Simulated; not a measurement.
# DyBe3, HSE06: a self-consistent calculation at fixed positions

Program: an electronic-structure code (development build), plane waves with its own PAW datasets. The cell is a known structure type with other elements put in, at an estimated volume. It was generated, and needn't be a real material.

## Input

Lengths are in Å, energies in eV and positions fractional. Keys for the starting density, mixing and convergence are left out.

```yaml
crystal:
  lattice:
    - [0.0, 3.585085, 0.0]
    - [3.585085, 0.0, 0.0]
    - [1.792543, 1.792543, -3.985388]
  atoms:
    - { symbol: Dy, position: [0.5, 0.5, 0.0] }
    - { symbol: Be, position: [0.0, 0.0, 0.0] }
    - { symbol: Be, position: [0.75, 0.25, 0.5] }
    - { symbol: Be, position: [0.25, 0.75, 0.5] }
kpoints:
  mp_grid: { grid: [3, 3, 3], shift: [0, 0, 0] }
magnetization:
  spin_polarized: false
scf:
  occupations: { method: fermi_dirac, width: 0.0491 }
hamiltonian:
  pseudopotentials: { kind: paw }
  xc: hse06
basis:
  ecutwfc: 420
```

## Result

The hybrid ran on the mesh above. Its free energy and density were then corrected to a 6×6×5 mesh, by adding the change that a PBE run showed between the two meshes.

- Free energy: -10874.9416 eV per cell, -2718.7354 eV per atom (its zero depends on the PAW datasets)
- Valence electrons: 26
- Spin: not polarised

Electrons near each atom are the smooth valence density's integral over a sphere (radii in Å: Dy 1.40, Be 1.31). The spheres may overlap, only waves up to 11 Å⁻¹ are summed, and the values aren't ionic charges.

| Atom | Electrons |
|---|---|
| Dy 1 | 18.36 |
| Be 2 | 1.91 |
| Be 3 | 1.82 |
| Be 4 | 1.82 |

Long-wave Fourier components of the smooth valence density, as its integral over the cell times exp(-iG·r), in electrons:

| h k l | d, Å | Re | Im |
|---|---|---|---|
| 0 0 1 | 3.985 | 14.2 | 0.00 |
| 0 1 1 | 3.270 | -12.8 | 0.00 |
| 1 0 1 | 3.270 | -12.7 | 0.00 |
| 0 1 0 | 3.270 | -12.7 | 0.00 |
| 1 0 0 | 3.270 | -12.8 | 0.00 |
| 1 1 1 | 2.535 | 10.7 | 0.00 |
| 1 -1 0 | 2.535 | 10.7 | 0.00 |
| 1 1 2 | 2.139 | 9.56 | 0.00 |
| 1 1 0 | 2.139 | 9.56 | 0.00 |
| 1 -1 1 | 2.139 | 9.44 | 0.00 |
| 1 -1 -1 | 2.139 | 9.56 | 0.00 |
| 0 1 2 | 2.135 | -9.40 | 0.00 |
| 0 1 -1 | 2.135 | -9.40 | 0.00 |
| 1 0 2 | 2.135 | -9.40 | 0.00 |

A later search on this cell and these settings reached a state 145 meV per atom lower, so the state above isn't the ground state.
